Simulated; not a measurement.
# Se6, r2SCAN: a self-consistent calculation at fixed positions

Program: an electronic-structure code (development build), plane waves with its own PAW datasets. The cell is a known structure type with other elements put in, then strained and with its atoms displaced. It was generated, and needn't be a real material.

## Input

Lengths are in Å, energies in eV and positions fractional. Keys for the starting density, mixing and convergence are left out.

```yaml
crystal:
  lattice:
    - [5.784959, 3.149033, 1.745981]
    - [-5.997937, 3.603309, 1.557547]
    - [0.286926, -6.624993, 1.370759]
  atoms:
    - { symbol: Se, position: [0.589506, 0.350015, 0.243964] }
    - { symbol: Se, position: [0.240254, 0.562479, 0.336012] }
    - { symbol: Se, position: [0.357288, 0.253238, 0.586939] }
    - { symbol: Se, position: [0.416013, 0.650424, 0.757473] }
    - { symbol: Se, position: [0.768734, 0.41476, 0.649931] }
    - { symbol: Se, position: [0.67405, 0.766284, 0.430513] }
kpoints:
  mp_grid: { grid: [4, 4, 4], shift: [0.5, 0.0, 0.5] }
magnetization:
  spin_polarized: false
scf:
  occupations: { method: fermi_dirac, width: 0.0277 }
  lower_state_search: "off"
hamiltonian:
  pseudopotentials: { kind: paw }
  xc: r2scan
total_charge: -1
basis:
  ecutwfc: 500
```

## Result

- Free energy: -32861.2284 eV per cell, -5476.8714 eV per atom (its zero depends on the PAW datasets)
- Energy extrapolated to zero smearing: -32861.2225 eV per cell
- Valence electrons: 97
- k-points at the start of the run: 32
- Spin: not polarised

Electrons near each atom are the smooth valence density's integral over a sphere (radii in Å: Se 1.40). The spheres may overlap, only waves up to 11 Å⁻¹ are summed, and the values aren't ionic charges.

| Atom | Electrons |
|---|---|
| Se 1 | 15.23 |
| Se 2 | 15.20 |
| Se 3 | 15.22 |
| Se 4 | 15.24 |
| Se 5 | 15.22 |
| Se 6 | 15.19 |

Long-wave Fourier components of the smooth valence density, as its integral over the cell times exp(-iG·r), in electrons:

| h k l | d, Å | Re | Im |
|---|---|---|---|
| 0 1 -1 | 5.990 | 11.3 | 0.25 |
| 1 -1 0 | 5.875 | 10.7 | 0.57 |
| 1 0 -1 | 5.597 | 8.72 | -1.49 |
| 1 0 0 | 4.310 | -33.9 | 1.71 |
| 0 1 0 | 4.262 | -37.1 | -1.69 |
| 0 0 1 | 4.136 | -35.4 | 0.57 |
| 1 1 -1 | 3.508 | -7.72 | -2.35 |
| 1 -2 1 | 3.497 | -26.7 | 3.07 |
| 1 -1 1 | 3.489 | -10.2 | 0.12 |
| 1 1 -2 | 3.322 | -26.1 | 0.49 |
| 1 -1 -1 | 3.285 | -9.11 | 0.70 |
| 2 -1 -1 | 3.263 | -26.3 | 3.07 |
| 0 2 -1 | 3.051 | 4.63 | -0.57 |
| 2 -1 0 | 3.007 | 6.90 | 0.17 |

This state isn't known to be the ground state.
